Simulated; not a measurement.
# O6NiSr2Mo, a composed functional: a self-consistent calculation at fixed positions

Program: an electronic-structure code (development build), plane waves with its own PAW datasets. The cell is a slab in vacuum. It was generated, and needn't be a real material.

## Input

Lengths are in Å, energies in eV and positions fractional. Keys for the starting density, mixing and convergence are left out.

```yaml
crystal:
  lattice:
    - [5.447422, 0.0, 0.0]
    - [-2.684881, 4.756271, 0.0]
    - [0.0, 0.0, 20.39837716]
  atoms:
    - { symbol: O, position: [0.88549, 0.11807, 0.47332466] }
    - { symbol: O, position: [0.378727, 0.125515, 0.47207633] }
    - { symbol: O, position: [0.557982, 0.453796, 0.58330018] }
    - { symbol: O, position: [0.066216, 0.454733, 0.58076684] }
    - { symbol: O, position: [0.563856, 0.962853, 0.5832154] }
    - { symbol: O, position: [0.879644, 0.624778, 0.47166322] }
    - { symbol: Ni, position: [0.727949, 0.294161, 0.52609206] }
    - { symbol: Sr, position: [0.385963, 0.622648, 0.47366561] }
    - { symbol: Sr, position: [0.060793, 0.953971, 0.58232846] }
    - { symbol: Mo, position: [0.052598, 0.964307, 0.41669982] }
kpoints:
  mp_grid: { grid: [4, 4, 1], shift: [0.5, 0.0, 0.0] }
magnetization:
  spin_polarized: false
scf:
  occupations: { method: fermi_dirac }
  lower_state_search: "off"
hamiltonian:
  pseudopotentials: { kind: paw }
  xc: { exchange: { rpw86: 0.42, b88: 0.58 }, correlation: lda }
efield:
  axis: 3
  dipole_correction: true
basis:
  ecutwfc: 420
```

## Result

- Free energy: -21605.1961 eV per cell, -2160.5196 eV per atom (its zero depends on the PAW datasets)
- Energy extrapolated to zero smearing: -21605.0111 eV per cell
- Valence electrons: 88
- k-points at the start of the run: 8
- Spin: not polarised

Electrons near each atom are the smooth valence density's integral over a sphere (radii in Å: O 0.95, Ni 1.38, Sr 1.40, Mo 1.40). The spheres may overlap, only waves up to 11 Å⁻¹ are summed, and the values aren't ionic charges.

| Atom | Electrons |
|---|---|
| O 1 | 5.72 |
| O 2 | 5.70 |
| O 3 | 5.46 |
| O 4 | 5.48 |
| O 5 | 5.47 |
| O 6 | 5.69 |
| Ni 7 | 18.36 |
| Sr 8 | 8.05 |
| Sr 9 | 7.98 |
| Mo 10 | 12.95 |

Long-wave Fourier components of the smooth valence density, as its integral over the cell times exp(-iG·r), in electrons:

| h k l | d, Å | Re | Im |
|---|---|---|---|
| 0 0 1 | 20.398 | -80.8 | 5.13 |
| 0 0 2 | 10.199 | 61.9 | -8.59 |
| 0 0 3 | 6.800 | -37.4 | 9.09 |
| 0 0 4 | 5.100 | 14.2 | -6.25 |
| 0 1 0 | 4.756 | 6.44 | -11.6 |
| 1 0 0 | 4.744 | 7.96 | 10.5 |
| 1 -1 0 | 4.710 | -3.42 | -11.3 |
| 0 1 1 | 4.632 | -1.16 | 6.62 |
| 0 1 -1 | 4.632 | -8.53 | 16.7 |
| 1 0 1 | 4.620 | -10.5 | -15.6 |
| 1 0 -1 | 4.620 | -2.42 | -6.04 |
| 1 -1 1 | 4.590 | 3.33 | 3.91 |
| 1 -1 -1 | 4.590 | 5.95 | 16.7 |
| 0 1 2 | 4.311 | -6.08 | -3.21 |

This state isn't known to be the ground state.
